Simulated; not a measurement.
# Fe2Ti2O6, r2SCAN: a self-consistent calculation at fixed positions

Program: an electronic-structure code (development build), plane waves with its own PAW datasets. The cell matches entry 9000911 of the Crystallography Open Database, at 0.984 times its volume per atom.

## Input

Lengths are in Å, energies in eV and positions fractional. Keys for the starting density, mixing and convergence are left out.

```yaml
crystal:
  lattice:
    - [2.53069492, 1.4610985, 4.67237426]
    - [-2.53069492, 1.4610985, 4.67237426]
    - [0.0, -2.92219699, 4.67237426]
  atoms:
    - { symbol: Fe, position: [0.35542, 0.35542, 0.35542], spin: 4.0 }
    - { symbol: Fe, position: [0.64458, 0.64458, 0.64458], spin: 4.0 }
    - { symbol: Ti, position: [0.14645, 0.14645, 0.14645], spin: 1.0 }
    - { symbol: Ti, position: [0.85355, 0.85355, 0.85355], spin: 1.0 }
    - { symbol: O, position: [0.5623, 0.95085, 0.2214] }
    - { symbol: O, position: [0.2214, 0.5623, 0.95085] }
    - { symbol: O, position: [0.95085, 0.2214, 0.5623] }
    - { symbol: O, position: [0.4377, 0.04915, 0.7786] }
    - { symbol: O, position: [0.7786, 0.4377, 0.04915] }
    - { symbol: O, position: [0.04915, 0.7786, 0.4377] }
kpoints:
  mp_grid: { grid: [4, 4, 4], shift: [0.0, 0.0, 0.0] }
magnetization:
  spin_polarized: true
scf:
  occupations: { method: fermi_dirac, width: 0.0506 }
hamiltonian:
  pseudopotentials: { kind: paw }
  xc: r2scan
basis:
  ecutwfc: 500
```

## Result

- Free energy: -17401.7463 eV per cell, -1740.1746 eV per atom (its zero depends on the PAW datasets)
- Energy extrapolated to zero smearing: -17401.7440 eV per cell
- Valence electrons: 92
- k-points at the start of the run: 36 (the crystal's symmetry wasn't imposed)
- Spin: collinear
- Total spin moment of the cell: about 8.0 μB

Electrons near each atom are the smooth valence density's integral over a sphere (radii in Å: Fe 1.40, Ti 1.40, O 0.95). The spheres may overlap, only waves up to 11 Å⁻¹ are summed, and the values aren't ionic charges. The spin moments are the program's own, from other spheres that don't overlap.

| Atom | Electrons | Spin moment, μB |
|---|---|---|
| Fe 1 | 15.42 | 3.46 |
| Fe 2 | 15.42 | 3.45 |
| Ti 3 | 12.12 | 0.01 |
| Ti 4 | 12.12 | 0.01 |
| O 5 | 5.81 | 0.09 |
| O 6 | 5.80 | 0.07 |
| O 7 | 5.80 | 0.07 |
| O 8 | 5.80 | 0.07 |
| O 9 | 5.81 | 0.09 |
| O 10 | 5.80 | 0.08 |

Long-wave Fourier components of the smooth valence density, as its integral over the cell times exp(-iG·r), in electrons:

| h k l | d, Å | Re | Im |
|---|---|---|---|
| 1 1 1 | 4.672 | 4.29 | 0.01 |
| 0 0 1 | 4.184 | -3.19 | 0.03 |
| 0 1 0 | 4.184 | -3.17 | 0.00 |
| 1 0 0 | 4.184 | -3.18 | -0.04 |
| 1 1 0 | 3.716 | -13.6 | 0.00 |
| 0 1 1 | 3.716 | -13.6 | 0.05 |
| 1 0 1 | 3.716 | -13.7 | -0.05 |
| 1 1 2 | 2.737 | -28.0 | 0.03 |
| 1 2 1 | 2.737 | -27.9 | 0.02 |
| 2 1 1 | 2.737 | -27.9 | -0.01 |
| 0 1 -1 | 2.531 | 21.3 | 0.01 |
| 1 0 -1 | 2.531 | 21.4 | 0.00 |
| 1 -1 0 | 2.531 | 21.4 | -0.01 |
| 2 2 1 | 2.362 | 0.87 | -0.04 |

This state isn't known to be the ground state.
